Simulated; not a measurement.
# DySi2Os2, PBEsol: a self-consistent calculation at fixed positions

Program: an electronic-structure code (development build), plane waves with its own PAW datasets. The cell is a crystal's, with a point defect. It was generated, and needn't be a real material.

## Input

Lengths are in Å, energies in eV and positions fractional. Keys for the starting density, mixing and convergence are left out.

```yaml
crystal:
  lattice:
    - [0.068321, 4.187613, 0.010864]
    - [4.08172, 0.068321, -0.036461]
    - [2.117551, 2.115295, -4.848331]
  atoms:
    - { symbol: Dy, position: [0.023278, 0.9908, 0.008624] }
    - { symbol: Si, position: [0.354151, 0.375384, 0.259881] }
    - { symbol: Si, position: [0.614895, 0.611846, 0.748326] }
    - { symbol: Os, position: [0.728347, 0.257621, 0.486757] }
    - { symbol: Os, position: [0.264071, 0.718651, 0.474944] }
kpoints:
  mp_grid: { grid: [5, 5, 4], shift: [0.0, 0.5, 0.0] }
magnetization:
  spin_polarized: false
scf:
  occupations: { method: fermi_dirac }
  lower_state_search: "off"
hamiltonian:
  pseudopotentials: { kind: paw }
  xc: pbesol
basis:
  ecutwfc: 420
```

## Result

- Free energy: -34240.6992 eV per cell, -6848.1398 eV per atom (its zero depends on the PAW datasets)
- Energy extrapolated to zero smearing: -34240.2951 eV per cell
- Valence electrons: 60
- k-points at the start of the run: 51
- Spin: not polarised

Electrons near each atom are the smooth valence density's integral over a sphere (radii in Å: Dy 1.40, Si 1.40, Os 1.40). The spheres may overlap, only waves up to 11 Å⁻¹ are summed, and the values aren't ionic charges.

| Atom | Electrons |
|---|---|
| Dy 1 | 17.94 |
| Si 2 | 4.52 |
| Si 3 | 3.95 |
| Os 4 | 15.21 |
| Os 5 | 15.27 |

Long-wave Fourier components of the smooth valence density, as its integral over the cell times exp(-iG·r), in electrons:

| h k l | d, Å | Re | Im |
|---|---|---|---|
| 0 0 1 | 4.835 | -9.24 | -3.98 |
| 1 0 0 | 3.849 | 9.53 | -2.50 |
| 1 0 1 | 3.833 | 13.5 | -2.89 |
| 0 1 1 | 3.783 | 15.8 | 0.72 |
| 0 1 0 | 3.735 | 9.19 | 0.53 |
| 1 1 1 | 2.971 | -3.06 | -5.53 |
| 1 -1 0 | 2.874 | -2.99 | -1.49 |
| 1 0 -1 | 2.561 | 14.3 | -1.13 |
| 0 1 2 | 2.551 | 9.27 | -1.51 |
| 1 0 2 | 2.547 | 11.1 | -2.90 |
| 1 1 2 | 2.542 | 24.7 | 2.78 |
| 1 1 0 | 2.521 | 25.7 | 0.52 |
| 0 1 -1 | 2.507 | 13.0 | 1.19 |
| 1 -1 -1 | 2.489 | 24.3 | -4.03 |

This state isn't known to be the ground state.
